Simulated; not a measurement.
# Er2O8Cr2, a composed functional: a self-consistent calculation at fixed positions

Program: an electronic-structure code (development build), plane waves with its own PAW datasets. The cell matches entry 1532138 of the Crystallography Open Database, at 0.977 times its volume per atom.

## Input

Lengths are in Å, energies in eV and positions fractional. Keys for the starting density, mixing and convergence are left out.

```yaml
crystal:
  lattice:
    - [-3.500202, 3.500202, 3.072538]
    - [3.500202, -3.500202, 3.072538]
    - [3.500202, 3.500202, -3.072538]
  atoms:
    - { symbol: Er, position: [0.875, 0.125, 0.75] }
    - { symbol: Er, position: [0.125, 0.875, 0.25] }
    - { symbol: O, position: [0.633, 0.197, 0.436] }
    - { symbol: O, position: [0.197, 0.261, 0.564] }
    - { symbol: O, position: [0.261, 0.197, 0.064] }
    - { symbol: O, position: [0.197, 0.633, 0.936] }
    - { symbol: O, position: [0.367, 0.803, 0.564] }
    - { symbol: O, position: [0.803, 0.367, 0.064] }
    - { symbol: O, position: [0.739, 0.803, 0.936] }
    - { symbol: O, position: [0.803, 0.739, 0.436] }
    - { symbol: Cr, position: [0.625, 0.375, 0.25] }
    - { symbol: Cr, position: [0.375, 0.625, 0.75] }
kpoints:
  mp_grid: { grid: [4, 4, 4], shift: [0.5, 0.5, 0.5] }
magnetization:
  spin_polarized: false
scf:
  occupations: { method: methfessel_paxton, width: 0.0121 }
hamiltonian:
  pseudopotentials: { kind: paw }
  xc: { exchange: r2scan, correlation: pbe }
basis:
  ecutwfc: 500
```

## Result

- Free energy: -35513.1708 eV per cell, -2959.4309 eV per atom (its zero depends on the PAW datasets)
- Energy extrapolated to zero smearing: -35513.1708 eV per cell
- Valence electrons: 120
- k-points at the start of the run: 32 (the crystal's symmetry wasn't imposed)
- Spin: not polarised

Electrons near each atom are the smooth valence density's integral over a sphere (radii in Å: Er 1.40, O 0.95, Cr 1.40). The spheres may overlap, only waves up to 11 Å⁻¹ are summed, and the values aren't ionic charges.

| Atom | Electrons |
|---|---|
| Er 1 | 20.09 |
| Er 2 | 20.09 |
| O 3 | 5.77 |
| O 4 | 5.77 |
| O 5 | 5.77 |
| O 6 | 5.77 |
| O 7 | 5.77 |
| O 8 | 5.77 |
| O 9 | 5.77 |
| O 10 | 5.77 |
| Cr 11 | 16.05 |
| Cr 12 | 16.05 |

Long-wave Fourier components of the smooth valence density, as its integral over the cell times exp(-iG·r), in electrons:

| h k l | d, Å | Re | Im |
|---|---|---|---|
| 0 1 0 | 4.618 | 8.32 | 0.00 |
| 0 1 -1 | 4.618 | -8.32 | 0.00 |
| 1 0 0 | 4.618 | 8.31 | 0.00 |
| 1 0 -1 | 4.618 | 8.32 | 0.00 |
| 1 -1 1 | 3.500 | -57.5 | 0.00 |
| 1 -1 -1 | 3.500 | 57.5 | 0.00 |
| 1 1 -1 | 3.072 | 0.02 | 0.00 |
| 0 1 1 | 2.789 | -3.03 | 0.00 |
| 0 1 -2 | 2.789 | 3.01 | 0.00 |
| 1 0 1 | 2.789 | 3.02 | 0.00 |
| 1 0 -2 | 2.789 | 3.03 | 0.00 |
| 1 -2 0 | 2.789 | 3.03 | 0.00 |
| 1 -2 1 | 2.789 | 3.01 | 0.00 |
| 2 -1 0 | 2.789 | 3.01 | 0.00 |

This state isn't known to be the ground state.
